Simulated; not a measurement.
# B2Re, r2SCAN: a self-consistent calculation at fixed positions

Program: an electronic-structure code (development build), plane waves with its own PAW datasets. The cell is a known structure type with other elements put in, then strained and with its atoms displaced. It was generated, and needn't be a real material.

## Input

Lengths are in Å, energies in eV and positions fractional. Keys for the starting density, mixing and convergence are left out.

```yaml
crystal:
  lattice:
    - [2.818829, 0.002993, -0.004145]
    - [-1.406823, 2.436201, 0.008898]
    - [-0.004476, 0.008512, 3.116958]
  atoms:
    - { symbol: B, position: [0.312875, 0.640902, 0.535806] }
    - { symbol: B, position: [0.640644, 0.373065, 0.569334] }
    - { symbol: Re, position: [0.062513, 0.019339, 0.996872] }
kpoints:
  mp_grid: { grid: [7, 7, 6], shift: [0.0, 0.0, 0.5] }
magnetization:
  spin_polarized: false
scf:
  occupations: { method: fermi_dirac }
  lower_state_search: "off"
hamiltonian:
  pseudopotentials: { kind: paw }
  xc: r2scan
basis:
  ecutwfc: 500
```

## Result

- Free energy: -11190.9483 eV per cell, -3730.3161 eV per atom (its zero depends on the PAW datasets)
- Energy extrapolated to zero smearing: -11190.9361 eV per cell
- Valence electrons: 21
- k-points at the start of the run: 147
- Spin: not polarised

Electrons near each atom are the smooth valence density's integral over a sphere (radii in Å: B 1.15, Re 1.40). The spheres may overlap, only waves up to 11 Å⁻¹ are summed, and the values aren't ionic charges.

| Atom | Electrons |
|---|---|
| B 1 | 4.35 |
| B 2 | 4.49 |
| Re 3 | 14.92 |

Long-wave Fourier components of the smooth valence density, as its integral over the cell times exp(-iG·r), in electrons:

| h k l | d, Å | Re | Im |
|---|---|---|---|
| 0 0 1 | 3.117 | 5.72 | 1.23 |
| 1 0 0 | 2.443 | 4.86 | -2.69 |
| 1 -1 0 | 2.438 | 5.65 | -1.89 |
| 0 1 0 | 2.438 | 4.96 | -0.74 |
| 0 1 1 | 1.925 | 5.00 | -0.73 |
| 1 -1 -1 | 1.925 | 4.13 | -1.16 |
| 1 0 1 | 1.923 | 4.38 | -1.61 |
| 1 0 -1 | 1.922 | 4.41 | -1.39 |
| 1 -1 1 | 1.915 | 4.40 | -1.06 |
| 0 1 -1 | 1.915 | 4.76 | -0.41 |
| 0 0 2 | 1.558 | 2.69 | -0.15 |
| 2 -1 0 | 1.409 | 1.39 | -1.10 |
| 1 1 0 | 1.409 | 1.69 | -0.88 |
| 1 -2 0 | 1.407 | 1.81 | -0.27 |

This state isn't known to be the ground state.
